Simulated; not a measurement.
# Rh3B2Tm, a composed functional: a self-consistent calculation at fixed positions

Program: an electronic-structure code (development build), plane waves with its own PAW datasets. The cell is a known structure type with other elements put in, at an estimated volume. It was generated, and needn't be a real material.

## Input

Lengths are in Å, energies in eV and positions fractional. Keys for the starting density, mixing and convergence are left out.

```yaml
crystal:
  lattice:
    - [5.37212638, 0.0, 0.0]
    - [-2.68606269, 4.65239899, 0.0]
    - [0.0, 0.0, 3.02489001]
  atoms:
    - { symbol: Rh, position: [0.0, 0.5, 0.5], spin: 1.0 }
    - { symbol: Rh, position: [0.5, 0.0, 0.5], spin: 1.0 }
    - { symbol: Rh, position: [0.5, 0.5, 0.5], spin: 1.0 }
    - { symbol: B, position: [0.3333, 0.6667, 0.0] }
    - { symbol: B, position: [0.6666, 0.3333, 0.0] }
    - { symbol: Tm, position: [0.0, 0.0, 0.0], spin: 2.0 }
kpoints:
  mp_grid: { grid: [4, 4, 6], shift: [0, 0, 0] }
magnetization:
  spin_polarized: true
scf:
  occupations: { method: fermi_dirac }
hamiltonian:
  pseudopotentials: { kind: paw }
  xc:
    exchange: hjs_pbesol
    correlation: pbesol
    exx: { coeff: 0.269, omega: 0.235 }
basis:
  ecutwfc: 420
```

## Result

- Free energy: -32218.8037 eV per cell, -5369.8006 eV per atom (its zero depends on the PAW datasets)
- Energy extrapolated to zero smearing: -32218.7842 eV per cell
- Valence electrons: 80
- k-points at the start of the run: 28
- Spin: collinear
- Total spin moment of the cell: about 2.5 μB

Electrons near each atom are the smooth valence density's integral over a sphere (radii in Å: Rh 1.40, B 1.15, Tm 1.40). The spheres may overlap, only waves up to 11 Å⁻¹ are summed, and the values aren't ionic charges. The spin moments are the program's own, from other spheres that don't overlap.

| Atom | Electrons | Spin moment, μB |
|---|---|---|
| Rh 1 | 16.85 | 0.15 |
| Rh 2 | 16.85 | 0.15 |
| Rh 3 | 16.85 | 0.15 |
| B 4 | 3.11 | 0.00 |
| B 5 | 3.11 | 0.00 |
| Tm 6 | 20.75 | 2.00 |

Long-wave Fourier components of the smooth valence density, as its integral over the cell times exp(-iG·r), in electrons:

| h k l | d, Å | Re | Im |
|---|---|---|---|
| 0 1 0 | 4.652 | 2.97 | 0.00 |
| 1 0 0 | 4.652 | 2.97 | 0.00 |
| 1 -1 0 | 4.652 | 2.97 | 0.00 |
| 0 0 1 | 3.025 | -14.0 | 0.00 |
| 1 -2 0 | 2.686 | 6.82 | 0.00 |
| 1 1 0 | 2.686 | 6.82 | 0.00 |
| 2 -1 0 | 2.686 | 6.82 | 0.00 |
| 0 1 1 | 2.536 | 22.0 | 0.00 |
| 0 1 -1 | 2.536 | 22.0 | 0.00 |
| 1 0 1 | 2.536 | 22.0 | 0.00 |
| 1 0 -1 | 2.536 | 22.0 | 0.00 |
| 1 -1 1 | 2.536 | 22.0 | 0.00 |
| 1 -1 -1 | 2.536 | 22.0 | 0.00 |
| 0 2 0 | 2.326 | 36.8 | 0.00 |

This state isn't known to be the ground state. An open f shell has many self-consistent states, and a run often ends in a higher one.
